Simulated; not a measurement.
# LuO6OsBa2, r2SCAN: a self-consistent calculation at fixed positions

Program: an electronic-structure code (development build), plane waves with its own PAW datasets. The cell is a known structure type with other elements put in, then strained and with its atoms displaced. It was generated, and needn't be a real material.

## Input

Lengths are in Å, energies in eV and positions fractional. Keys for the starting density, mixing and convergence are left out.

```yaml
crystal:
  lattice:
    - [-0.071658, 4.004249, 3.98149]
    - [4.089062, -0.09697, 4.006802]
    - [4.052563, 3.993062, -0.060472]
  atoms:
    - { symbol: Lu, position: [0.981914, 0.013249, 0.999368] }
    - { symbol: O, position: [0.735703, 0.25984, 0.266542] }
    - { symbol: O, position: [0.279137, 0.727689, 0.254547] }
    - { symbol: O, position: [0.2735, 0.732094, 0.733946] }
    - { symbol: O, position: [0.739433, 0.265657, 0.728626] }
    - { symbol: O, position: [0.276375, 0.26302, 0.729124] }
    - { symbol: O, position: [0.727764, 0.724641, 0.28301] }
    - { symbol: Os, position: [0.496882, 0.49885, 0.518385] }
    - { symbol: Ba, position: [0.236487, 0.251586, 0.261321] }
    - { symbol: Ba, position: [0.761303, 0.732001, 0.757228] }
kpoints:
  mp_grid: { grid: [4, 4, 4], shift: [0.5, 0.5, 0.5] }
magnetization:
  spin_polarized: false
scf:
  occupations: { method: fermi_dirac }
  lower_state_search: "off"
hamiltonian:
  pseudopotentials: { kind: paw }
  xc: r2scan
total_charge: 1
basis:
  ecutwfc: 500
```

## Result

- Free energy: -41506.1726 eV per cell, -4150.6173 eV per atom (its zero depends on the PAW datasets)
- Energy extrapolated to zero smearing: -41506.0819 eV per cell
- Valence electrons: 96
- k-points at the start of the run: 32
- Spin: not polarised

Electrons near each atom are the smooth valence density's integral over a sphere (radii in Å: Lu 1.40, O 0.95, Os 1.40, Ba 1.40). The spheres may overlap, only waves up to 11 Å⁻¹ are summed, and the values aren't ionic charges.

| Atom | Electrons |
|---|---|
| Lu 1 | 23.27 |
| O 2 | 5.75 |
| O 3 | 5.73 |
| O 4 | 5.79 |
| O 5 | 5.85 |
| O 6 | 5.81 |
| O 7 | 5.81 |
| Os 8 | 16.20 |
| Ba 9 | 7.37 |
| Ba 10 | 7.37 |

Long-wave Fourier components of the smooth valence density, as its integral over the cell times exp(-iG·r), in electrons:

| h k l | d, Å | Re | Im |
|---|---|---|---|
| 0 1 0 | 4.748 | 4.39 | -1.97 |
| 1 0 0 | 4.707 | 5.30 | 2.28 |
| 0 0 1 | 4.692 | 4.87 | 1.40 |
| 1 1 1 | 4.599 | 5.95 | 1.67 |
| 0 1 1 | 4.105 | 30.8 | -2.19 |
| 1 0 1 | 4.045 | 30.8 | 1.01 |
| 1 1 0 | 4.024 | 31.2 | -0.41 |
| 1 -1 0 | 2.921 | 23.2 | 3.85 |
| 1 0 -1 | 2.887 | 23.2 | 2.45 |
| 0 1 -1 | 2.884 | 23.2 | 0.12 |
| 1 2 1 | 2.861 | 22.9 | -1.27 |
| 1 1 2 | 2.844 | 22.4 | -2.38 |
| 2 1 1 | 2.823 | 22.5 | 2.22 |
| 1 -1 -1 | 2.487 | 6.79 | 2.04 |

This state isn't known to be the ground state.
